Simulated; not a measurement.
# Br10Zn5, r2SCAN: a self-consistent calculation at fixed positions

Program: an electronic-structure code (development build), plane waves with its own PAW datasets. The cell is a known structure type with other elements put in, then strained and with its atoms displaced. It was generated, and needn't be a real material.

## Input

Lengths are in Å, energies in eV and positions fractional. Keys for the starting density, mixing and convergence are left out.

```yaml
crystal:
  lattice:
    - [3.797238, -0.015097, -0.02981]
    - [-1.911693, 3.154329, -0.023123]
    - [-2.143261, 0.702531, 29.687472]
  atoms:
    - { symbol: Br, position: [0.357934, 0.641711, 0.050248] }
    - { symbol: Br, position: [0.601825, 0.384375, 0.945674] }
    - { symbol: Zn, position: [0.050277, 0.036079, 0.008908] }
    - { symbol: Br, position: [0.18234, 0.951957, 0.253332] }
    - { symbol: Br, position: [0.92226, 0.15114, 0.754167] }
    - { symbol: Br, position: [0.75231, 0.260462, 0.364863] }
    - { symbol: Br, position: [0.258844, 0.673645, 0.638315] }
    - { symbol: Zn, position: [0.491264, 0.469017, 0.396338] }
    - { symbol: Zn, position: [0.511278, 0.38038, 0.602707] }
    - { symbol: Br, position: [0.174731, 0.891408, 0.456214] }
    - { symbol: Br, position: [0.852562, 0.209889, 0.541664] }
    - { symbol: Br, position: [0.73962, 0.340451, 0.1528] }
    - { symbol: Br, position: [0.339049, 0.769402, 0.846726] }
    - { symbol: Zn, position: [0.297998, 0.450536, 0.190919] }
    - { symbol: Zn, position: [0.525972, 0.339415, 0.794745] }
kpoints:
  mp_grid: { grid: [6, 6, 1], shift: [0.5, 0.5, 0.0] }
magnetization:
  spin_polarized: false
scf:
  occupations: { method: fermi_dirac, width: 0.0242 }
  lower_state_search: "off"
hamiltonian:
  pseudopotentials: { kind: paw }
  xc: r2scan
basis:
  ecutwfc: 500
```

## Result

- Free energy: -44565.3379 eV per cell, -2971.0225 eV per atom (its zero depends on the PAW datasets)
- Energy extrapolated to zero smearing: -44565.3379 eV per cell
- Valence electrons: 130
- k-points at the start of the run: 18
- Spin: not polarised

Electrons near each atom are the smooth valence density's integral over a sphere (radii in Å: Br 1.40, Zn 1.40). The spheres may overlap, only waves up to 11 Å⁻¹ are summed, and the values aren't ionic charges.

| Atom | Electrons |
|---|---|
| Br 1 | 6.26 |
| Br 2 | 6.04 |
| Zn 3 | 11.16 |
| Br 4 | 6.10 |
| Br 5 | 6.27 |
| Br 6 | 6.73 |
| Br 7 | 6.38 |
| Zn 8 | 11.89 |
| Zn 9 | 11.41 |
| Br 10 | 6.14 |
| Br 11 | 6.11 |
| Br 12 | 6.35 |
| Br 13 | 6.18 |
| Zn 14 | 11.47 |
| Zn 15 | 11.41 |

Long-wave Fourier components of the smooth valence density, as its integral over the cell times exp(-iG·r), in electrons:

| h k l | d, Å | Re | Im |
|---|---|---|---|
| 0 0 1 | 29.676 | -0.85 | -0.18 |
| 0 0 2 | 14.838 | 1.68 | -1.74 |
| 0 0 3 | 9.892 | -2.79 | -4.49 |
| 0 0 4 | 7.419 | -2.07 | -2.02 |
| 0 0 5 | 5.935 | 54.4 | 1.68 |
| 0 0 6 | 4.946 | 0.71 | -0.57 |
| 0 0 7 | 4.239 | -5.40 | -7.57 |
| 0 0 8 | 3.709 | 6.00 | -12.1 |
| 0 0 9 | 3.297 | -11.6 | -3.78 |
| 1 -1 -1 | 3.261 | -3.81 | 8.61 |
| 1 -1 0 | 3.254 | 17.8 | -9.00 |
| 1 0 -1 | 3.236 | 17.4 | 0.86 |
| 1 0 0 | 3.233 | -19.3 | -11.2 |
| 1 -1 -2 | 3.229 | -4.02 | -2.63 |

This state isn't known to be the ground state.
